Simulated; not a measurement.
# TiCs2Cl6, a composed functional: a self-consistent calculation at fixed positions

Program: an electronic-structure code (development build), plane waves with its own PAW datasets. The cell matches entry 1010194 of the Crystallography Open Database, at 0.989 times its volume per atom.

## Input

Lengths are in Å, energies in eV and positions fractional. Keys for the starting density, mixing and convergence are left out.

```yaml
crystal:
  lattice:
    - [0.0, 5.089921, 5.089921]
    - [5.089921, 0.0, 5.089921]
    - [5.089921, 5.089921, 0.0]
  atoms:
    - { symbol: Ti, position: [0.0, 0.0, 0.0] }
    - { symbol: Cs, position: [0.25, 0.25, 0.25] }
    - { symbol: Cs, position: [0.75, 0.75, 0.75] }
    - { symbol: Cl, position: [0.77, 0.23, 0.23] }
    - { symbol: Cl, position: [0.23, 0.77, 0.23] }
    - { symbol: Cl, position: [0.23, 0.77, 0.77] }
    - { symbol: Cl, position: [0.77, 0.23, 0.77] }
    - { symbol: Cl, position: [0.23, 0.23, 0.77] }
    - { symbol: Cl, position: [0.77, 0.77, 0.23] }
kpoints:
  mp_grid: { grid: [2, 2, 2], shift: [0, 0, 0] }
magnetization:
  spin_polarized: false
scf:
  occupations: { method: fermi_dirac }
hamiltonian:
  pseudopotentials: { kind: paw }
  xc:
    exchange: pbe
    correlation: pbe
    exx: { coeff: 0.206, omega: 0.252 }
basis:
  ecutwfc: 420
```

## Result

The hybrid ran on the mesh above. Its free energy and density were then corrected to a 3×3×3 mesh, by adding the change that a PBE run showed between the two meshes.

- Free energy: -20346.1656 eV per cell, -2260.6851 eV per atom (its zero depends on the PAW datasets)
- Valence electrons: 72
- k-points at the start of the run: 3
- Spin: not polarised

Electrons near each atom are the smooth valence density's integral over a sphere (radii in Å: Ti 1.40, Cs 1.40, Cl 1.28). The spheres may overlap, only waves up to 11 Å⁻¹ are summed, and the values aren't ionic charges.

| Atom | Electrons |
|---|---|
| Ti 1 | 11.01 |
| Cs 2 | 6.69 |
| Cs 3 | 6.69 |
| Cl 4 | 6.26 |
| Cl 5 | 6.26 |
| Cl 6 | 6.26 |
| Cl 7 | 6.26 |
| Cl 8 | 6.26 |
| Cl 9 | 6.26 |

Long-wave Fourier components of the smooth valence density, as its integral over the cell times exp(-iG·r), in electrons:

| h k l | d, Å | Re | Im |
|---|---|---|---|
| 0 0 1 | 5.877 | 14.5 | 0.00 |
| 0 1 0 | 5.877 | 14.5 | 0.00 |
| 1 0 0 | 5.877 | 14.5 | 0.00 |
| 1 1 1 | 5.877 | 14.5 | 0.00 |
| 0 1 1 | 5.090 | 9.28 | 0.00 |
| 1 0 1 | 5.090 | 9.28 | 0.00 |
| 1 1 0 | 5.090 | 9.28 | 0.00 |
| 0 1 -1 | 3.599 | 7.95 | 0.00 |
| 1 0 -1 | 3.599 | 7.95 | 0.00 |
| 1 1 2 | 3.599 | 7.95 | 0.00 |
| 1 2 1 | 3.599 | 7.95 | 0.00 |
| 1 -1 0 | 3.599 | 7.95 | 0.00 |
| 2 1 1 | 3.599 | 7.95 | 0.00 |
| 0 1 2 | 3.069 | 6.29 | 0.00 |

This state isn't known to be the ground state.
